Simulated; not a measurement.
# Bi2I2Br2S4, a composed functional: a self-consistent calculation at fixed positions

Program: an electronic-structure code (development build), plane waves with its own PAW datasets. The cell is a known structure type with other elements put in, then strained and with its atoms displaced. It was generated, and needn't be a real material.

## Input

Lengths are in Å, energies in eV and positions fractional. Keys for the starting density, mixing and convergence are left out.

```yaml
crystal:
  lattice:
    - [-0.001102, 4.171508, 2.0e-05]
    - [6.743958, -2.087535, -0.001011]
    - [0.187479, -9.8e-05, -9.964516]
  atoms:
    - { symbol: Bi, position: [0.266341, 0.571462, 0.278077] }
    - { symbol: Bi, position: [0.700183, 0.461232, 0.730303] }
    - { symbol: I, position: [0.01364, 0.97473, 0.500094] }
    - { symbol: I, position: [0.992872, 0.013943, 0.991398] }
    - { symbol: Br, position: [0.702031, 0.28844, 0.066914] }
    - { symbol: Br, position: [0.336132, 0.718059, 0.921739] }
    - { symbol: S, position: [0.86416, 0.737897, 0.233611] }
    - { symbol: S, position: [0.02588, 0.144754, 0.753461] }
    - { symbol: S, position: [0.30492, 0.690913, 0.542484] }
    - { symbol: S, position: [0.730338, 0.309266, 0.433055] }
kpoints:
  mp_grid: { grid: [5, 3, 2], shift: [0.5, 0.0, 0.5] }
magnetization:
  spin_polarized: false
scf:
  occupations: { method: fermi_dirac }
  lower_state_search: "off"
hamiltonian:
  pseudopotentials: { kind: paw }
  xc: { exchange: r2scan, correlation: pbe }
basis:
  ecutwfc: 500
```

## Result

- Free energy: -49078.4681 eV per cell, -4907.8468 eV per atom (its zero depends on the PAW datasets)
- Energy extrapolated to zero smearing: -49078.3831 eV per cell
- Valence electrons: 102
- k-points at the start of the run: 15
- Spin: not polarised

Electrons near each atom are the smooth valence density's integral over a sphere (radii in Å: Bi 1.40, I 1.40, Br 1.40, S 1.32). The spheres may overlap, only waves up to 11 Å⁻¹ are summed, and the values aren't ionic charges.

| Atom | Electrons |
|---|---|
| Bi 1 | 12.78 |
| Bi 2 | 12.41 |
| I 3 | 14.92 |
| I 4 | 14.98 |
| Br 5 | 6.08 |
| Br 6 | 6.06 |
| S 7 | 5.52 |
| S 8 | 5.16 |
| S 9 | 5.16 |
| S 10 | 5.07 |

Long-wave Fourier components of the smooth valence density, as its integral over the cell times exp(-iG·r), in electrons:

| h k l | d, Å | Re | Im |
|---|---|---|---|
| 0 0 1 | 9.964 | -2.39 | 0.53 |
| 0 1 0 | 6.742 | 2.29 | 4.62 |
| 0 1 1 | 5.634 | 13.3 | -0.45 |
| 0 1 -1 | 5.536 | -4.27 | -7.35 |
| 0 0 2 | 4.982 | 9.83 | 3.46 |
| 0 1 2 | 4.044 | 33.7 | -0.96 |
| 1 -1 0 | 3.986 | 13.8 | -0.79 |
| 1 0 0 | 3.985 | 21.3 | 1.93 |
| 0 1 -2 | 3.971 | 39.7 | -1.83 |
| 1 -1 -1 | 3.708 | -8.91 | -1.36 |
| 1 0 1 | 3.707 | -9.97 | 1.86 |
| 1 -1 1 | 3.693 | 10.3 | 8.52 |
| 1 0 -1 | 3.693 | 8.99 | 3.62 |
| 0 2 0 | 3.371 | 19.8 | -4.46 |

This state isn't known to be the ground state.
